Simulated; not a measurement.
# Nb2O6Li2, a composed functional: a self-consistent calculation at fixed positions

Program: an electronic-structure code (development build), plane waves with its own PAW datasets. The cell matches entry 2300667 of the Crystallography Open Database, at 1.044 times its volume per atom.

## Input

Lengths are in Å, energies in eV and positions fractional. Keys for the starting density, mixing and convergence are left out.

```yaml
crystal:
  lattice:
    - [2.61305891, 1.50865146, 4.68987163]
    - [-2.61305891, 1.50865146, 4.68987163]
    - [0.0, -3.01730292, 4.68987163]
  atoms:
    - { symbol: Nb, position: [6.0e-05, 6.0e-05, 6.0e-05] }
    - { symbol: Nb, position: [0.50006, 0.50006, 0.50006] }
    - { symbol: O, position: [0.11231, 0.35836, 0.71959] }
    - { symbol: O, position: [0.71959, 0.11231, 0.35836] }
    - { symbol: O, position: [0.35836, 0.71959, 0.11231] }
    - { symbol: O, position: [0.21959, 0.85836, 0.61231] }
    - { symbol: O, position: [0.85836, 0.61231, 0.21959] }
    - { symbol: O, position: [0.61231, 0.21959, 0.85836] }
    - { symbol: Li, position: [0.2815, 0.2815, 0.2815] }
    - { symbol: Li, position: [0.7815, 0.7815, 0.7815] }
kpoints:
  mp_grid: { grid: [4, 4, 4], shift: [0.0, 0.0, 0.0] }
magnetization:
  spin_polarized: false
scf:
  occupations: { method: fermi_dirac }
  lower_state_search: "off"
hamiltonian:
  pseudopotentials: { kind: paw }
  xc: { exchange: { pbe: 0.18, b88: 0.82 }, correlation: pbesol }
basis:
  ecutwfc: 420
```

## Result

- Free energy: -12984.2945 eV per cell, -1298.4295 eV per atom (its zero depends on the PAW datasets)
- Energy extrapolated to zero smearing: -12984.2945 eV per cell
- Valence electrons: 68
- k-points at the start of the run: 13
- Spin: not polarised

Electrons near each atom are the smooth valence density's integral over a sphere (radii in Å: Nb 1.40, O 0.95, Li 1.40). The spheres may overlap, only waves up to 11 Å⁻¹ are summed, and the values aren't ionic charges.

| Atom | Electrons |
|---|---|
| Nb 1 | 11.93 |
| Nb 2 | 11.93 |
| O 3 | 5.75 |
| O 4 | 5.75 |
| O 5 | 5.75 |
| O 6 | 5.75 |
| O 7 | 5.75 |
| O 8 | 5.75 |
| Li 9 | 3.08 |
| Li 10 | 3.08 |

Long-wave Fourier components of the smooth valence density, as its integral over the cell times exp(-iG·r), in electrons:

| h k l | d, Å | Re | Im |
|---|---|---|---|
| 1 0 1 | 3.806 | 16.4 | 3.76 |
| 0 1 1 | 3.806 | 16.4 | 3.76 |
| 1 1 0 | 3.806 | 16.4 | 3.76 |
| 2 1 1 | 2.777 | 10.9 | -3.59 |
| 1 1 2 | 2.777 | 10.9 | -3.59 |
| 1 2 1 | 2.777 | 10.9 | -3.59 |
| 1 0 -1 | 2.613 | 3.27 | 0.00 |
| 0 1 -1 | 2.613 | 3.27 | 0.00 |
| 1 -1 0 | 2.613 | 3.27 | 0.00 |
| 2 2 2 | 2.345 | -7.58 | -12.2 |
| 1 0 2 | 2.283 | -15.9 | -6.33 |
| 2 0 1 | 2.283 | 15.9 | 6.33 |
| 2 1 0 | 2.283 | -15.9 | -6.33 |
| 0 1 2 | 2.283 | 15.9 | 6.33 |

This state isn't known to be the ground state.
